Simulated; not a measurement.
# Mo2Cl4, PBE: a self-consistent calculation at fixed positions

Program: an electronic-structure code (development build), plane waves with its own PAW datasets. The cell is a known structure type with other elements put in, then strained and with its atoms displaced. It was generated, and needn't be a real material.

## Input

Lengths are in Å, energies in eV and positions fractional. Keys for the starting density, mixing and convergence are left out.

```yaml
crystal:
  lattice:
    - [6.571627, 0.053234, -0.076152]
    - [0.047896, 5.802629, 0.124732]
    - [-0.040025, 0.072867, 3.387783]
  atoms:
    - { symbol: Mo, position: [0.012725, 0.983512, 0.944776] }
    - { symbol: Mo, position: [0.506173, 0.505361, 0.495321] }
    - { symbol: Cl, position: [0.329013, 0.256689, 0.9893] }
    - { symbol: Cl, position: [0.656636, 0.754175, 0.011593] }
    - { symbol: Cl, position: [0.845005, 0.215218, 0.492439] }
    - { symbol: Cl, position: [0.142544, 0.745496, 0.563447] }
kpoints:
  mp_grid: { grid: [3, 3, 5], shift: [0.0, 0.5, 0.0] }
magnetization:
  spin_polarized: false
scf:
  occupations: { method: fermi_dirac }
  lower_state_search: "off"
hamiltonian:
  pseudopotentials: { kind: paw }
  xc: pbe
basis:
  ecutwfc: 420
```

## Result

- Free energy: -14230.2073 eV per cell, -2371.7012 eV per atom (its zero depends on the PAW datasets)
- Energy extrapolated to zero smearing: -14230.0868 eV per cell
- Valence electrons: 56
- k-points at the start of the run: 23
- Spin: not polarised

Electrons near each atom are the smooth valence density's integral over a sphere (radii in Å: Mo 1.40, Cl 1.28). The spheres may overlap, only waves up to 11 Å⁻¹ are summed, and the values aren't ionic charges.

| Atom | Electrons |
|---|---|
| Mo 1 | 12.84 |
| Mo 2 | 12.44 |
| Cl 3 | 6.27 |
| Cl 4 | 6.31 |
| Cl 5 | 6.36 |
| Cl 6 | 6.47 |

Long-wave Fourier components of the smooth valence density, as its integral over the cell times exp(-iG·r), in electrons:

| h k l | d, Å | Re | Im |
|---|---|---|---|
| 1 0 0 | 6.569 | 0.91 | -0.50 |
| 0 1 0 | 5.798 | 0.95 | 1.71 |
| 1 1 0 | 4.385 | 20.4 | 0.78 |
| 1 -1 0 | 4.311 | 21.3 | -0.61 |
| 0 0 1 | 3.385 | -0.21 | 4.08 |
| 2 0 0 | 3.285 | 10.8 | -2.49 |
| 1 0 -1 | 3.039 | 5.51 | -5.15 |
| 1 0 1 | 2.980 | 9.09 | 2.22 |
| 0 1 1 | 2.980 | 12.7 | 3.43 |
| 0 2 0 | 2.899 | 1.94 | -0.11 |
| 2 1 0 | 2.879 | 11.7 | 1.94 |
| 0 1 -1 | 2.869 | 14.7 | -2.00 |
| 2 -1 0 | 2.837 | -12.0 | -2.03 |
| 1 -1 -1 | 2.726 | 7.34 | -2.60 |

This state isn't known to be the ground state.
